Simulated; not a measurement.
# F6CdPd, PBE +U with spin-orbit coupling: a self-consistent calculation at fixed positions

Program: an electronic-structure code (development build), plane waves with its own PAW datasets. The cell is strained, with displaced atoms. It was generated, and needn't be a real material.

## Input

Lengths are in Å, energies in eV and positions fractional. Keys for the starting density, mixing and convergence are left out.

```yaml
crystal:
  lattice:
    - [5.174948, -0.053205, -0.040275]
    - [-2.633551, 4.462489, 0.024459]
    - [-2.640861, 1.509943, 4.682029]
  atoms:
    - { symbol: F, position: [0.250541, 0.06618, 0.739462] }
    - { symbol: F, position: [0.904454, 0.432126, 0.731705] }
    - { symbol: F, position: [0.607614, 0.751847, 0.732632] }
    - { symbol: F, position: [0.731693, 0.905333, 0.262256] }
    - { symbol: F, position: [0.07891, 0.580646, 0.271727] }
    - { symbol: F, position: [0.461375, 0.297676, 0.244269] }
    - { symbol: Cd, position: [0.471612, 0.496222, 0.462896] }
    - { symbol: Pd, position: [0.018851, 0.007635, 0.016052], spin: 1, spin_axis: [-0.47298, 0.27043, 0.83855] }
kpoints:
  mp_grid: { grid: [4, 4, 4], shift: [0.5, 0.5, 0.5] }
magnetization:
  noncollinear: true
  spin_orbit: true
scf:
  occupations: { method: fermi_dirac, width: 0.1293 }
hamiltonian:
  pseudopotentials: { kind: paw_fr }
  xc: pbe
  hubbard:
    projectors: all-electron-ortho-atomic
    sites: [{ species: Pd, l: d, u_eff: 0.92 }]
basis:
  ecutwfc: 420
```

## Result

- Free energy: -20074.8957 eV per cell, -2509.3620 eV per atom (its zero depends on the PAW datasets)
- Energy extrapolated to zero smearing: -20074.8357 eV per cell
- Valence electrons: 80
- k-points at the start of the run: 64
- Spin: spinor wavefunctions, with every site's spin moment under 0.01 μB

Electrons near each atom are the smooth valence density's integral over a sphere (radii in Å: F 0.96, Cd 1.40, Pd 1.40). The spheres may overlap, only waves up to 11 Å⁻¹ are summed, and the values aren't ionic charges.

| Atom | Electrons |
|---|---|
| F 1 | 6.60 |
| F 2 | 6.61 |
| F 3 | 6.61 |
| F 4 | 6.66 |
| F 5 | 6.68 |
| F 6 | 6.69 |
| Cd 7 | 19.42 |
| Pd 8 | 16.80 |

Eigenvalues of the Hubbard occupation matrices (spin and orbital together):

- Pd 8 4d: 0.54 0.55 0.58 0.58 0.98 0.98 0.99 0.99 0.99 0.99

Long-wave Fourier components of the smooth valence density, as its integral over the cell times exp(-iG·r), in electrons:

| h k l | d, Å | Re | Im |
|---|---|---|---|
| 0 0 1 | 4.660 | -4.58 | -5.19 |
| 1 -1 -1 | 4.311 | -3.11 | 0.73 |
| 0 1 0 | 4.225 | -4.03 | 0.65 |
| 1 0 0 | 4.207 | -2.88 | -1.51 |
| 1 -1 0 | 3.764 | 28.0 | -0.29 |
| 1 0 -1 | 3.763 | 26.6 | -3.11 |
| 0 1 1 | 3.748 | 27.4 | 2.94 |
| 1 -1 -2 | 2.783 | 23.4 | 0.08 |
| 0 1 -1 | 2.743 | 23.8 | -4.80 |
| 1 0 1 | 2.727 | 21.4 | 3.59 |
| 1 -2 -1 | 2.590 | 3.98 | -0.54 |
| 2 -1 -1 | 2.587 | 10.0 | 0.97 |
| 1 1 0 | 2.545 | 8.26 | 1.10 |
| 1 0 -2 | 2.378 | -1.07 | 0.64 |

This state isn't known to be the ground state.
